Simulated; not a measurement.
# Mg4Pt2Si2, a composed functional: a self-consistent calculation at fixed positions

Program: an electronic-structure code (development build), plane waves with its own PAW datasets. The cell is a slab in vacuum. It was generated, and needn't be a real material.

## Input

Lengths are in Å, energies in eV and positions fractional. Keys for the starting density, mixing and convergence are left out.

```yaml
crystal:
  lattice:
    - [4.212766, 0.0, 0.0]
    - [2.192428, 3.70657, 0.0]
    - [0.0, 0.0, 18.211131]
  atoms:
    - { symbol: Mg, position: [0.317852, 0.394735, 0.34539] }
    - { symbol: Mg, position: [0.611798, 0.737559, 0.111447] }
    - { symbol: Mg, position: [0.299976, 0.362063, 0.036369] }
    - { symbol: Mg, position: [0.660419, 0.709918, 0.275026] }
    - { symbol: Pt, position: [0.359593, 0.392279, 0.204631] }
    - { symbol: Pt, position: [0.593825, 0.776555, 0.423997] }
    - { symbol: Si, position: [0.982092, 0.069695, 0.186485] }
    - { symbol: Si, position: [0.943447, 0.138772, 0.429806] }
kpoints:
  mp_grid: { grid: [5, 5, 1], shift: [0.5, 0.5, 0.0] }
magnetization:
  spin_polarized: false
scf:
  occupations: { method: gaussian, width: 0.0247 }
  lower_state_search: "off"
hamiltonian:
  pseudopotentials: { kind: paw }
  xc:
    exchange: { pbe: { weight: 1.0, kappa: 1.256, mu: 0.2052 } }
    correlation: { pbe: { weight: 1.0, beta: 0.0409 } }
basis:
  ecutwfc: 420
```

## Result

- Free energy: -34042.2190 eV per cell, -4255.2774 eV per atom (its zero depends on the PAW datasets)
- Energy extrapolated to zero smearing: -34042.2178 eV per cell
- Valence electrons: 84
- k-points at the start of the run: 13
- Spin: not polarised

Electrons near each atom are the smooth valence density's integral over a sphere (radii in Å: Mg 1.40, Pt 1.40, Si 1.40). The spheres may overlap, only waves up to 11 Å⁻¹ are summed, and the values aren't ionic charges.

| Atom | Electrons |
|---|---|
| Mg 1 | 9.21 |
| Mg 2 | 9.07 |
| Mg 3 | 8.78 |
| Mg 4 | 9.20 |
| Pt 5 | 17.31 |
| Pt 6 | 17.12 |
| Si 7 | 3.59 |
| Si 8 | 3.43 |

Long-wave Fourier components of the smooth valence density, as its integral over the cell times exp(-iG·r), in electrons:

| h k l | d, Å | Re | Im |
|---|---|---|---|
| 0 0 1 | 18.211 | -2.77 | -56.8 |
| 0 0 2 | 9.106 | -7.08 | 3.06 |
| 0 0 3 | 6.070 | -2.45 | -14.4 |
| 0 0 4 | 4.553 | -1.49 | 11.1 |
| 0 1 0 | 3.707 | -18.8 | 7.23 |
| 1 1 0 | 3.699 | -21.2 | 4.20 |
| 0 0 5 | 3.642 | 13.8 | -13.3 |
| 0 1 1 | 3.632 | -2.46 | 4.43 |
| 0 1 -1 | 3.632 | -10.4 | -25.8 |
| 1 0 0 | 3.626 | -30.9 | -4.77 |
| 1 1 1 | 3.625 | 6.83 | 22.6 |
| 1 1 -1 | 3.625 | -3.58 | -1.89 |
| 1 0 1 | 3.556 | -1.50 | 11.8 |
| 1 0 -1 | 3.556 | 5.55 | -30.7 |

This state isn't known to be the ground state.
